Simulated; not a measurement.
# Rh3In3Gd3, PBE: a self-consistent calculation at fixed positions

Program: an electronic-structure code (development build), plane waves with its own PAW datasets. The cell matches entry 1523608 of the Crystallography Open Database, at 1.026 times its volume per atom.

## Input

Lengths are in Å, energies in eV and positions fractional. Keys for the starting density, mixing and convergence are left out.

```yaml
crystal:
  lattice:
    - [7.561625, 0.0, 0.0]
    - [-3.780812, 6.548561, 0.0]
    - [0.0, 0.0, 3.969399]
  atoms:
    - { symbol: Rh, position: [0.3333, 0.6667, 0.0] }
    - { symbol: Rh, position: [0.6667, 0.3333, 0.0] }
    - { symbol: Rh, position: [0.0, 0.0, 0.5] }
    - { symbol: In, position: [0.245, 0.0, 0.0] }
    - { symbol: In, position: [0.755, 0.755, 0.0] }
    - { symbol: In, position: [0.0, 0.245, 0.0] }
    - { symbol: Gd, position: [0.585, 0.0, 0.5] }
    - { symbol: Gd, position: [0.415, 0.415, 0.5] }
    - { symbol: Gd, position: [0.0, 0.585, 0.5] }
kpoints:
  mp_grid: { grid: [3, 3, 5], shift: [0.0, 0.0, 0.5] }
magnetization:
  spin_polarized: false
scf:
  occupations: { method: fermi_dirac }
  lower_state_search: "off"
hamiltonian:
  pseudopotentials: { kind: paw }
  xc: pbe
basis:
  ecutwfc: 420
```

## Result

- Free energy: -63984.1368 eV per cell, -7109.3485 eV per atom (its zero depends on the PAW datasets)
- Energy extrapolated to zero smearing: -63982.8586 eV per cell
- Valence electrons: 144
- k-points at the start of the run: 12
- Spin: not polarised

Electrons near each atom are the smooth valence density's integral over a sphere (radii in Å: Rh 1.40, In 1.40, Gd 1.40). The spheres may overlap, only waves up to 11 Å⁻¹ are summed, and the values aren't ionic charges.

| Atom | Electrons |
|---|---|
| Rh 1 | 16.21 |
| Rh 2 | 16.21 |
| Rh 3 | 16.37 |
| In 4 | 11.60 |
| In 5 | 11.60 |
| In 6 | 11.60 |
| Gd 7 | 15.87 |
| Gd 8 | 15.86 |
| Gd 9 | 15.87 |

Long-wave Fourier components of the smooth valence density, as its integral over the cell times exp(-iG·r), in electrons:

| h k l | d, Å | Re | Im |
|---|---|---|---|
| 0 1 0 | 6.549 | 0.76 | 0.00 |
| 1 0 0 | 6.549 | 0.76 | 0.00 |
| 1 -1 0 | 6.549 | 0.74 | 0.00 |
| 0 0 1 | 3.969 | 2.35 | 0.00 |
| 1 1 0 | 3.781 | 14.1 | 6.15 |
| 1 -2 0 | 3.781 | 14.1 | 6.15 |
| 2 -1 0 | 3.781 | 14.1 | -6.15 |
| 0 1 1 | 3.394 | -6.45 | 0.00 |
| 0 1 -1 | 3.394 | -6.45 | 0.00 |
| 1 0 1 | 3.394 | -6.45 | 0.00 |
| 1 0 -1 | 3.394 | -6.45 | 0.00 |
| 1 -1 1 | 3.394 | -6.46 | 0.00 |
| 1 -1 -1 | 3.394 | -6.46 | 0.00 |
| 0 2 0 | 3.274 | 14.1 | 0.00 |

This state isn't known to be the ground state.
